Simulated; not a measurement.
# Tl2Se3Al2, a composed functional: a self-consistent calculation at fixed positions

Program: an electronic-structure code (development build), plane waves with its own PAW datasets. The cell is a crystal's, with a point defect. It was generated, and needn't be a real material.

## Input

Lengths are in Å, energies in eV and positions fractional. Keys for the starting density, mixing and convergence are left out.

```yaml
crystal:
  lattice:
    - [0.033479, -0.011462, 6.302567]
    - [4.099209, -4.118018, 3.18017]
    - [4.027509, 4.079797, -3.137132]
  atoms:
    - { symbol: Tl, position: [0.245221, 0.001688, 0.005104] }
    - { symbol: Tl, position: [0.727817, 0.996086, 0.001109] }
    - { symbol: Se, position: [0.658278, 0.474817, 0.801032] }
    - { symbol: Se, position: [0.322765, 0.488103, 0.146578] }
    - { symbol: Se, position: [0.847369, 0.833081, 0.496571] }
    - { symbol: Al, position: [0.734155, 0.494287, 0.451297] }
    - { symbol: Al, position: [0.256531, 0.477722, 0.500165] }
kpoints:
  mp_grid: { grid: [4, 3, 3], shift: [0.0, 0.0, 0.0] }
magnetization:
  spin_polarized: false
scf:
  occupations: { method: gaussian, width: 0.2822 }
  lower_state_search: "off"
hamiltonian:
  pseudopotentials: { kind: paw }
  xc: { exchange: { b88: 0.52, rpbe: 0.48 }, correlation: lda }
basis:
  ecutwfc: 420
```

## Result

- Free energy: -40797.6344 eV per cell, -5828.2335 eV per atom (its zero depends on the PAW datasets)
- Energy extrapolated to zero smearing: -40797.6068 eV per cell
- Valence electrons: 80
- k-points at the start of the run: 19
- Spin: not polarised

Electrons near each atom are the smooth valence density's integral over a sphere (radii in Å: Tl 1.40, Se 1.40, Al 1.40). The spheres may overlap, only waves up to 11 Å⁻¹ are summed, and the values aren't ionic charges.

| Atom | Electrons |
|---|---|
| Tl 1 | 11.19 |
| Tl 2 | 11.21 |
| Se 3 | 15.11 |
| Se 4 | 15.10 |
| Se 5 | 15.06 |
| Al 6 | 1.92 |
| Al 7 | 2.02 |

Long-wave Fourier components of the smooth valence density, as its integral over the cell times exp(-iG·r), in electrons:

| h k l | d, Å | Re | Im |
|---|---|---|---|
| 0 1 0 | 5.794 | -3.64 | 8.87 |
| 0 0 1 | 5.740 | 16.4 | 0.91 |
| 1 1 0 | 5.006 | 7.13 | 14.9 |
| 1 1 -1 | 5.002 | -9.02 | -12.9 |
| 1 0 0 | 4.985 | -6.91 | 10.4 |
| 1 0 -1 | 4.955 | 5.45 | -12.7 |
| 0 1 -1 | 4.093 | 0.68 | -10.0 |
| 0 1 1 | 4.063 | 3.32 | -13.9 |
| 1 2 -1 | 3.182 | 20.5 | -0.04 |
| 1 2 0 | 3.176 | -25.0 | -2.84 |
| 1 -1 0 | 3.160 | 21.2 | -1.59 |
| 1 0 1 | 3.155 | -29.2 | -14.4 |
| 1 1 1 | 3.154 | 24.9 | -2.64 |
| 2 1 -1 | 3.151 | 18.6 | -3.39 |

This state isn't known to be the ground state.
